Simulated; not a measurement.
# S3Cu, PBE +U: a self-consistent calculation at fixed positions

Program: an electronic-structure code (development build), plane waves with its own PAW datasets. The cell is a known structure type with other elements put in, then strained and with its atoms displaced. It was generated, and needn't be a real material.

## Input

Lengths are in Å, energies in eV and positions fractional. Keys for the starting density, mixing and convergence are left out.

```yaml
crystal:
  lattice:
    - [1.877217, 3.220606, -0.038625]
    - [-1.766093, 3.156448, -0.08351]
    - [0.073316, -0.115179, 6.09309]
  atoms:
    - { symbol: S, position: [0.37752, 0.308081, 0.77847] }
    - { symbol: S, position: [0.668854, 0.639507, 0.252744] }
    - { symbol: Cu, position: [0.346066, 0.32053, 0.420817] }
    - { symbol: S, position: [0.954747, 0.021296, 0.997089] }
kpoints:
  mp_grid: { grid: [6, 6, 3], shift: [0.5, 0.0, 0.5] }
magnetization:
  spin_polarized: false
scf:
  occupations: { method: fermi_dirac, width: 0.1175 }
  lower_state_search: "off"
hamiltonian:
  pseudopotentials: { kind: paw }
  xc: pbe
  hubbard:
    projectors: all-electron-ortho-atomic
    sites: [{ species: Cu, l: d, u_eff: 5.26 }]
basis:
  ecutwfc: 420
```

## Result

- Free energy: -9329.3272 eV per cell, -2332.3318 eV per atom (its zero depends on the PAW datasets)
- Energy extrapolated to zero smearing: -9329.2791 eV per cell
- Valence electrons: 37
- k-points at the start of the run: 54
- Spin: not polarised

Electrons near each atom are the smooth valence density's integral over a sphere (radii in Å: S 1.32, Cu 1.40). The spheres may overlap, only waves up to 11 Å⁻¹ are summed, and the values aren't ionic charges.

| Atom | Electrons |
|---|---|
| S 1 | 5.26 |
| S 2 | 5.34 |
| Cu 3 | 18.79 |
| S 4 | 5.10 |

Eigenvalues of the Hubbard occupation matrices (for one spin):

- Cu 3 3d: 0.97 0.97 0.98 0.99 0.99

Long-wave Fourier components of the smooth valence density, as its integral over the cell times exp(-iG·r), in electrons:

| h k l | d, Å | Re | Im |
|---|---|---|---|
| 0 0 1 | 6.088 | -9.93 | -8.43 |
| 1 0 0 | 3.211 | -9.33 | -11.1 |
| 1 1 0 | 3.185 | -6.90 | 13.2 |
| 0 1 0 | 3.113 | -6.45 | -14.1 |
| 0 0 2 | 3.044 | 5.46 | 13.4 |
| 1 1 -1 | 2.868 | 6.70 | -13.5 |
| 1 0 1 | 2.843 | 7.08 | 13.9 |
| 1 0 -1 | 2.837 | 11.0 | 7.18 |
| 0 1 -1 | 2.819 | 9.67 | 6.93 |
| 1 1 1 | 2.779 | 9.90 | -6.63 |
| 0 1 1 | 2.728 | 4.83 | 14.0 |
| 1 1 -2 | 2.244 | 8.06 | 11.5 |
| 0 1 -2 | 2.222 | -10.3 | -1.51 |
| 1 0 2 | 2.212 | 7.55 | -11.5 |

This state isn't known to be the ground state.
